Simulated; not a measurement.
# H2Hf, r2SCAN: a self-consistent calculation at fixed positions

Program: an electronic-structure code (development build), plane waves with its own PAW datasets. The cell matches entry 2310961 of the Crystallography Open Database, at 0.979 times its volume per atom.

## Input

Lengths are in Å, energies in eV and positions fractional. Keys for the starting density, mixing and convergence are left out.

```yaml
crystal:
  lattice:
    - [-1.726681, 1.726681, 2.165054]
    - [1.726681, -1.726681, 2.165054]
    - [1.726681, 1.726681, -2.165054]
  atoms:
    - { symbol: H, position: [0.75, 0.25, 0.5] }
    - { symbol: H, position: [0.25, 0.75, 0.5] }
    - { symbol: Hf, position: [0.0, 0.0, 0.0] }
kpoints:
  mp_grid: { grid: [7, 7, 7], shift: [0.0, 0.0, 0.0] }
magnetization:
  spin_polarized: false
scf:
  occupations: { method: fermi_dirac }
  lower_state_search: "off"
hamiltonian:
  pseudopotentials: { kind: paw }
  xc: r2scan
basis:
  ecutwfc: 500
```

## Result

- Free energy: -15766.5642 eV per cell, -5255.5214 eV per atom (its zero depends on the PAW datasets)
- Energy extrapolated to zero smearing: -15766.5551 eV per cell
- Valence electrons: 28
- k-points at the start of the run: 40
- Spin: not polarised

Electrons near each atom are the smooth valence density's integral over a sphere (radii in Å: H 0.66, Hf 1.40). The spheres may overlap, only waves up to 11 Å⁻¹ are summed, and the values aren't ionic charges.

| Atom | Electrons |
|---|---|
| H 1 | 0.76 |
| H 2 | 0.76 |
| Hf 3 | 24.15 |

Long-wave Fourier components of the smooth valence density, as its integral over the cell times exp(-iG·r), in electrons:

| h k l | d, Å | Re | Im |
|---|---|---|---|
| 0 1 0 | 2.700 | 16.1 | 0.00 |
| 0 1 -1 | 2.700 | 16.1 | 0.00 |
| 1 0 0 | 2.700 | 16.1 | 0.00 |
| 1 0 -1 | 2.700 | 16.1 | 0.00 |
| 0 0 1 | 2.442 | 13.7 | 0.00 |
| 1 -1 0 | 2.442 | 13.7 | 0.00 |
| 1 1 -1 | 2.165 | 12.2 | 0.00 |
| 1 -1 1 | 1.727 | 10.7 | 0.00 |
| 1 -1 -1 | 1.727 | 10.7 | 0.00 |
| 0 2 -1 | 1.620 | 9.74 | 0.00 |
| 1 1 0 | 1.620 | 9.74 | 0.00 |
| 1 1 -2 | 1.620 | 9.74 | 0.00 |
| 2 0 -1 | 1.620 | 9.74 | 0.00 |
| 0 1 1 | 1.455 | 7.37 | 0.00 |

This state isn't known to be the ground state.
